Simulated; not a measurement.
# LuS, PBE0: a self-consistent calculation at fixed positions

Program: an electronic-structure code (development build), plane waves with its own PAW datasets. The cell is a known structure type with other elements put in, at an estimated volume. It was generated, and needn't be a real material.

## Input

Lengths are in Å, energies in eV and positions fractional. Keys for the starting density, mixing and convergence are left out.

```yaml
crystal:
  lattice:
    - [0.0, 2.764089, 2.764089]
    - [2.764089, 0.0, 2.764089]
    - [2.764089, 2.764089, 0.0]
  atoms:
    - { symbol: Lu, position: [0.5, 0.5, 0.5] }
    - { symbol: S, position: [0.0, 0.0, 0.0] }
kpoints:
  mp_grid: { grid: [3, 3, 3], shift: [0, 0, 0] }
magnetization:
  spin_polarized: false
scf:
  occupations: { method: fermi_dirac }
hamiltonian:
  pseudopotentials: { kind: paw }
  xc: pbe0
basis:
  ecutwfc: 420
```

## Result

The hybrid ran on the mesh above. Its free energy and density were then corrected to a 6×6×6 mesh, by adding the change that a PBE run showed between the two meshes.

- Free energy: -15636.4256 eV per cell, -7818.2128 eV per atom (its zero depends on the PAW datasets)
- Valence electrons: 31
- k-points at the start of the run: 4
- Spin: not polarised

Electrons near each atom are the smooth valence density's integral over a sphere (radii in Å: Lu 1.40, S 1.32). The spheres may overlap, only waves up to 11 Å⁻¹ are summed, and the values aren't ionic charges.

| Atom | Electrons |
|---|---|
| Lu 1 | 22.84 |
| S 2 | 5.49 |

Long-wave Fourier components of the smooth valence density, as its integral over the cell times exp(-iG·r), in electrons:

| h k l | d, Å | Re | Im |
|---|---|---|---|
| 0 0 1 | 3.192 | -14.8 | 0.00 |
| 0 1 0 | 3.192 | -14.8 | 0.00 |
| 1 0 0 | 3.192 | -14.8 | 0.00 |
| 1 1 1 | 3.192 | -14.8 | 0.00 |
| 0 1 1 | 2.764 | 18.6 | 0.00 |
| 1 0 1 | 2.764 | 18.6 | 0.00 |
| 1 1 0 | 2.764 | 18.6 | 0.00 |
| 0 1 -1 | 1.954 | 13.0 | 0.00 |
| 1 0 -1 | 1.954 | 13.0 | 0.00 |
| 1 1 2 | 1.954 | 13.0 | 0.00 |
| 1 -1 0 | 1.954 | 13.0 | 0.00 |
| 1 2 1 | 1.954 | 13.0 | 0.00 |
| 2 1 1 | 1.954 | 13.0 | 0.00 |
| 0 1 2 | 1.667 | -9.95 | 0.00 |

A later search on this cell and these settings reached a state 11 meV per atom lower, so the state above isn't the ground state.
